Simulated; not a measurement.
# HgC2Se4, r2SCAN: a self-consistent calculation at fixed positions

Program: an electronic-structure code (development build), plane waves with its own PAW datasets. The cell is a known structure type with other elements put in, then strained and with its atoms displaced. It was generated, and needn't be a real material.

## Input

Lengths are in Å, energies in eV and positions fractional. Keys for the starting density, mixing and convergence are left out.

```yaml
crystal:
  lattice:
    - [0.124896, 5.481913, 0.072656]
    - [5.737714, 0.124896, 0.140813]
    - [2.791849, 2.731448, -5.429742]
  atoms:
    - { symbol: Hg, position: [0.000137, 0.996562, 0.003996] }
    - { symbol: C, position: [0.736302, 0.251705, 0.507365] }
    - { symbol: Se, position: [0.382722, 0.393071, 0.737279] }
    - { symbol: Se, position: [0.607233, 0.11818, 0.261229] }
    - { symbol: Se, position: [0.881842, 0.86588, 0.74025] }
    - { symbol: Se, position: [0.137056, 0.616472, 0.261801] }
    - { symbol: C, position: [0.501124, 0.502655, 0.003485] }
kpoints:
  mp_grid: { grid: [4, 4, 3], shift: [0.0, 0.5, 0.5] }
magnetization:
  spin_polarized: false
scf:
  occupations: { method: fermi_dirac }
  lower_state_search: "off"
hamiltonian:
  pseudopotentials: { kind: paw }
  xc: r2scan
basis:
  ecutwfc: 500
```

## Result

- Free energy: -36233.9059 eV per cell, -5176.2723 eV per atom (its zero depends on the PAW datasets)
- Energy extrapolated to zero smearing: -36233.8212 eV per cell
- Valence electrons: 92
- k-points at the start of the run: 24
- Spin: not polarised

Electrons near each atom are the smooth valence density's integral over a sphere (radii in Å: Hg 1.40, C 1.06, Se 1.40). The spheres may overlap, only waves up to 11 Å⁻¹ are summed, and the values aren't ionic charges.

| Atom | Electrons |
|---|---|
| Hg 1 | 18.83 |
| C 2 | 3.10 |
| Se 3 | 14.79 |
| Se 4 | 14.86 |
| Se 5 | 14.81 |
| Se 6 | 14.83 |
| C 7 | 3.10 |

Long-wave Fourier components of the smooth valence density, as its integral over the cell times exp(-iG·r), in electrons:

| h k l | d, Å | Re | Im |
|---|---|---|---|
| 0 0 1 | 5.530 | 13.1 | -0.35 |
| 0 1 0 | 5.191 | 11.8 | -1.15 |
| 0 1 1 | 4.988 | 12.1 | 1.75 |
| 1 0 0 | 4.957 | 11.3 | 1.34 |
| 1 0 1 | 4.861 | 11.7 | -1.36 |
| 1 1 1 | 4.048 | 15.0 | -0.35 |
| 1 -1 0 | 3.875 | 14.8 | -0.23 |
| 1 1 0 | 3.352 | 18.6 | 46.2 |
| 1 -1 1 | 3.197 | 18.9 | 44.1 |
| 1 1 2 | 3.187 | 17.5 | -45.2 |
| 0 1 -1 | 3.171 | 12.5 | 4.00 |
| 1 -1 -1 | 3.151 | 16.5 | -43.9 |
| 1 0 -1 | 3.094 | 12.7 | -2.87 |
| 0 1 2 | 3.034 | 11.5 | -3.17 |

This state isn't known to be the ground state.
